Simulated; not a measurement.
# Al2LaNi2, a composed functional: a self-consistent calculation at fixed positions

Program: an electronic-structure code (development build), plane waves with its own PAW datasets. The cell is a known structure type with other elements put in, then strained and with its atoms displaced. It was generated, and needn't be a real material.

## Input

Lengths are in Å, energies in eV and positions fractional. Keys for the starting density, mixing and convergence are left out.

```yaml
crystal:
  lattice:
    - [0.018125, 4.147988, 0.055814]
    - [4.118868, 0.018125, 0.027688]
    - [2.032967, 2.011436, -5.388009]
  atoms:
    - { symbol: Al, position: [0.785161, 0.239609, 0.510317] }
    - { symbol: Al, position: [0.245376, 0.780588, 0.524036] }
    - { symbol: La, position: [0.951673, 0.070246, 0.00582] }
    - { symbol: Ni, position: [0.379257, 0.31, 0.267632], spin: 2.0 }
    - { symbol: Ni, position: [0.610005, 0.649266, 0.765363], spin: -2.0 }
kpoints:
  mp_grid: { grid: [3, 3, 2], shift: [0, 0, 0] }
magnetization:
  spin_polarized: true
scf:
  occupations: { method: fermi_dirac }
hamiltonian:
  pseudopotentials: { kind: paw }
  xc:
    exchange: pbe
    correlation: pbe
    exx: { coeff: 0.213, omega: 0.108 }
basis:
  ecutwfc: 420
```

## Result

The hybrid ran on the mesh above. Its free energy and density were then corrected to a 5×5×4 mesh, by adding the change that a PBE run showed between the two meshes.

- Free energy: -19007.3637 eV per cell, -3801.4727 eV per atom (its zero depends on the PAW datasets)
- Valence electrons: 53
- k-points at the start of the run: 10
- Spin: collinear
- Total spin moment of the cell: about -0.8 μB

Electrons near each atom are the smooth valence density's integral over a sphere (radii in Å: Al 1.40, La 1.40, Ni 1.38). The spheres may overlap, only waves up to 11 Å⁻¹ are summed, and the values aren't ionic charges. The spin moments are the program's own, from other spheres that don't overlap.

| Atom | Electrons | Spin moment, μB |
|---|---|---|
| Al 1 | 2.26 | -0.03 |
| Al 2 | 2.37 | -0.02 |
| La 3 | 8.18 | -0.06 |
| Ni 4 | 17.82 | -0.12 |
| Ni 5 | 17.74 | -0.17 |

Long-wave Fourier components of the smooth valence density, as its integral over the cell times exp(-iG·r), in electrons:

| h k l | d, Å | Re | Im |
|---|---|---|---|
| 0 0 1 | 5.428 | 3.81 | 0.15 |
| 1 0 0 | 3.909 | -17.0 | 0.92 |
| 0 1 0 | 3.868 | -9.05 | -4.36 |
| 1 0 1 | 3.840 | -14.6 | 2.93 |
| 0 1 1 | 3.834 | -21.8 | -3.21 |
| 1 1 1 | 2.935 | 29.2 | 1.18 |
| 1 -1 0 | 2.910 | 27.2 | 0.15 |
| 1 0 -1 | 2.763 | 20.5 | 3.52 |
| 0 1 -1 | 2.736 | 25.4 | 4.06 |
| 0 0 2 | 2.714 | -21.6 | 4.98 |
| 0 1 2 | 2.701 | 15.8 | -2.57 |
| 1 0 2 | 2.691 | 22.5 | -2.69 |
| 1 1 0 | 2.612 | -2.18 | -1.41 |
| 1 -1 -1 | 2.575 | 10.6 | 2.17 |

This state isn't known to be the ground state.
